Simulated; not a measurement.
# SbS4Cu3, r2SCAN: a self-consistent calculation at fixed positions

Program: an electronic-structure code (development build), plane waves with its own PAW datasets. The cell matches entry 1538022 of the Crystallography Open Database, at 1.035 times its volume per atom.

## Input

Lengths are in Å, energies in eV and positions fractional. Keys for the starting density, mixing and convergence are left out.

```yaml
crystal:
  lattice:
    - [-2.72124399, 2.72124399, 5.44248797]
    - [2.72124399, -2.72124399, 5.44248797]
    - [2.72124399, 2.72124399, -5.44248797]
  atoms:
    - { symbol: Sb, position: [0.0, 0.0, 0.0] }
    - { symbol: S, position: [0.375, 0.375, 0.5] }
    - { symbol: S, position: [0.625, 0.125, 0.0] }
    - { symbol: S, position: [0.875, 0.875, 0.5] }
    - { symbol: S, position: [0.125, 0.625, 0.0] }
    - { symbol: Cu, position: [0.75, 0.25, 0.5] }
    - { symbol: Cu, position: [0.25, 0.75, 0.5] }
    - { symbol: Cu, position: [0.5, 0.5, 0.0] }
kpoints:
  mp_grid: { grid: [4, 4, 5], shift: [0.5, 0.5, 0.5] }
magnetization:
  spin_polarized: true
scf:
  occupations: { method: fermi_dirac }
hamiltonian:
  pseudopotentials: { kind: paw }
  xc: r2scan
basis:
  ecutwfc: 500
```

## Result

- Free energy: -30018.3264 eV per cell, -3752.2908 eV per atom (its zero depends on the PAW datasets)
- Energy extrapolated to zero smearing: -30018.3216 eV per cell
- Valence electrons: 96
- k-points at the start of the run: 26
- Spin: collinear, with every site's spin moment under 0.01 μB

Electrons near each atom are the smooth valence density's integral over a sphere (radii in Å: Sb 1.40, S 1.32, Cu 1.40). The spheres may overlap, only waves up to 11 Å⁻¹ are summed, and the values aren't ionic charges.

| Atom | Electrons |
|---|---|
| Sb 1 | 13.28 |
| S 2 | 5.46 |
| S 3 | 5.46 |
| S 4 | 5.46 |
| S 5 | 5.46 |
| Cu 6 | 18.59 |
| Cu 7 | 18.59 |
| Cu 8 | 18.54 |

Long-wave Fourier components of the smooth valence density, as its integral over the cell times exp(-iG·r), in electrons:

| h k l | d, Å | Re | Im |
|---|---|---|---|
| 1 1 -1 | 5.442 | -5.09 | 0.00 |
| 1 0 -1 | 4.868 | -5.28 | 0.00 |
| 0 1 0 | 4.868 | -5.28 | 0.00 |
| 0 1 -1 | 4.868 | -5.28 | 0.00 |
| 1 0 0 | 4.868 | -5.28 | 0.00 |
| 1 -1 0 | 3.848 | -5.71 | 0.00 |
| 0 0 1 | 3.848 | -5.71 | 0.00 |
| 1 1 -2 | 3.142 | 53.7 | 11.3 |
| 2 0 -1 | 3.142 | 53.7 | -11.3 |
| 0 2 -1 | 3.142 | 53.7 | -11.3 |
| 1 1 0 | 3.142 | 53.7 | 11.3 |
| 1 2 -2 | 3.019 | -5.94 | 0.00 |
| 1 2 -1 | 3.019 | -5.94 | 0.00 |
| 2 1 -2 | 3.019 | -5.94 | 0.00 |

This state isn't known to be the ground state.
